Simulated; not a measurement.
# Cd2Ta2As2, a composed functional: a self-consistent calculation at fixed positions

Program: an electronic-structure code (development build), plane waves with its own PAW datasets. The cell is a known structure type with other elements put in, at an estimated volume. It was generated, and needn't be a real material.

## Input

Lengths are in Å, energies in eV and positions fractional. Keys for the starting density, mixing and convergence are left out.

```yaml
crystal:
  lattice:
    - [4.027142, 0.0, 0.0]
    - [0.0, 4.027142, 0.0]
    - [0.0, 0.0, 7.014499]
  atoms:
    - { symbol: Cd, position: [0.0, 0.5, 0.351] }
    - { symbol: Cd, position: [0.5, 0.0, 0.649] }
    - { symbol: Ta, position: [0.0, 0.0, 0.0] }
    - { symbol: Ta, position: [0.5, 0.5, 0.0] }
    - { symbol: As, position: [0.0, 0.5, 0.727] }
    - { symbol: As, position: [0.5, 0.0, 0.273] }
kpoints:
  mp_grid: { grid: [3, 3, 2], shift: [0, 0, 0] }
magnetization:
  spin_polarized: false
scf:
  occupations: { method: methfessel_paxton, width: 0.0367 }
hamiltonian:
  pseudopotentials: { kind: paw }
  xc:
    exchange: pbe
    correlation: pbe
    exx: [{ coeff: 0.22, omega: 0.955 }, { coeff: 0.113 }]
basis:
  ecutwfc: 420
```

## Result

The hybrid ran on the mesh above. Its free energy and density were then corrected to a 5×5×3 mesh, by adding the change that a PBE run showed between the two meshes.

- Free energy: -46092.0158 eV per cell, -7682.0026 eV per atom (its zero depends on the PAW datasets)
- Valence electrons: 96
- k-points at the start of the run: 6
- Spin: not polarised

Electrons near each atom are the smooth valence density's integral over a sphere (radii in Å: Cd 1.40, Ta 1.40, As 1.40). The spheres may overlap, only waves up to 11 Å⁻¹ are summed, and the values aren't ionic charges.

| Atom | Electrons |
|---|---|
| Cd 1 | 18.82 |
| Cd 2 | 18.82 |
| Ta 3 | 11.26 |
| Ta 4 | 11.26 |
| As 5 | 14.27 |
| As 6 | 14.27 |

Long-wave Fourier components of the smooth valence density, as its integral over the cell times exp(-iG·r), in electrons:

| h k l | d, Å | Re | Im |
|---|---|---|---|
| 0 0 1 | 7.014 | -3.11 | 0.00 |
| 0 0 2 | 3.507 | -14.4 | 0.00 |
| 0 1 1 | 3.493 | 0.00 | 1.98 |
| 0 1 -1 | 3.493 | 0.00 | -1.98 |
| 1 0 1 | 3.493 | 0.00 | -1.98 |
| 1 0 -1 | 3.493 | 0.00 | 1.98 |
| 1 1 0 | 2.848 | -33.3 | 0.00 |
| 1 -1 0 | 2.848 | -33.3 | 0.00 |
| 0 1 2 | 2.645 | 0.00 | -18.1 |
| 0 1 -2 | 2.645 | 0.00 | 18.1 |
| 1 0 2 | 2.645 | 0.00 | 18.1 |
| 1 0 -2 | 2.645 | 0.00 | -18.1 |
| 1 1 1 | 2.639 | 28.2 | 0.00 |
| 1 1 -1 | 2.639 | 28.2 | 0.00 |

This state isn't known to be the ground state.
